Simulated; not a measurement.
# Lu2I2O2, RPBE: a self-consistent calculation at fixed positions

Program: an electronic-structure code (development build), plane waves with its own PAW datasets. The cell is a slab in vacuum. It was generated, and needn't be a real material.

## Input

Lengths are in Å, energies in eV and positions fractional. Keys for the starting density, mixing and convergence are left out.

```yaml
crystal:
  lattice:
    - [3.818864, 0.0, 0.0]
    - [-0.027209, 3.760177, 0.0]
    - [0.0, 0.0, 15.97564]
  atoms:
    - { symbol: Lu, position: [0.786678, 0.784551, 0.461173] }
    - { symbol: Lu, position: [0.254016, 0.249429, 0.034567] }
    - { symbol: I, position: [0.28574, 0.263486, 0.349049] }
    - { symbol: I, position: [0.765559, 0.755402, 0.147882] }
    - { symbol: O, position: [0.790231, 0.285127, 0.527932] }
    - { symbol: O, position: [0.294132, 0.782742, 0.525552] }
kpoints:
  mp_grid: { grid: [5, 5, 1], shift: [0.5, 0.5, 0.0] }
magnetization:
  spin_polarized: false
scf:
  occupations: { method: fermi_dirac }
  lower_state_search: "off"
hamiltonian:
  pseudopotentials: { kind: paw }
  xc: rpbe
basis:
  ecutwfc: 420
```

## Result

- Free energy: -45672.3474 eV per cell, -7612.0579 eV per atom (its zero depends on the PAW datasets)
- Energy extrapolated to zero smearing: -45672.2597 eV per cell
- Valence electrons: 96
- k-points at the start of the run: 13
- Spin: not polarised

Electrons near each atom are the smooth valence density's integral over a sphere (radii in Å: Lu 1.40, I 1.40, O 0.95). The spheres may overlap, only waves up to 11 Å⁻¹ are summed, and the values aren't ionic charges.

| Atom | Electrons |
|---|---|
| Lu 1 | 23.13 |
| Lu 2 | 22.63 |
| I 3 | 15.17 |
| I 4 | 15.11 |
| O 5 | 5.46 |
| O 6 | 5.45 |

Long-wave Fourier components of the smooth valence density, as the integral over the cell of the density times exp(-iG·r), in electrons:

| h k l | d, Å | Re | Im |
|---|---|---|---|
| 0 0 1 | 15.976 | -11.5 | -36.0 |
| 0 0 2 | 7.988 | 43.1 | -3.00 |
| 0 0 3 | 5.325 | -8.13 | -31.1 |
| 0 0 4 | 3.994 | 11.4 | -6.00 |
| 1 0 0 | 3.819 | 2.29 | -0.09 |
| 0 1 0 | 3.760 | 3.53 | -0.25 |
| 1 0 1 | 3.714 | -2.03 | -22.4 |
| 1 0 -1 | 3.714 | -2.63 | -22.9 |
| 0 1 1 | 3.660 | -2.72 | -23.0 |
| 0 1 -1 | 3.660 | -3.30 | -21.9 |
| 1 0 2 | 3.445 | 8.85 | -1.59 |
| 1 0 -2 | 3.445 | -1.46 | 0.95 |
| 0 1 2 | 3.402 | 8.73 | 0.51 |
| 0 1 -2 | 3.402 | -1.34 | -0.74 |

This state isn't known to be the ground state.
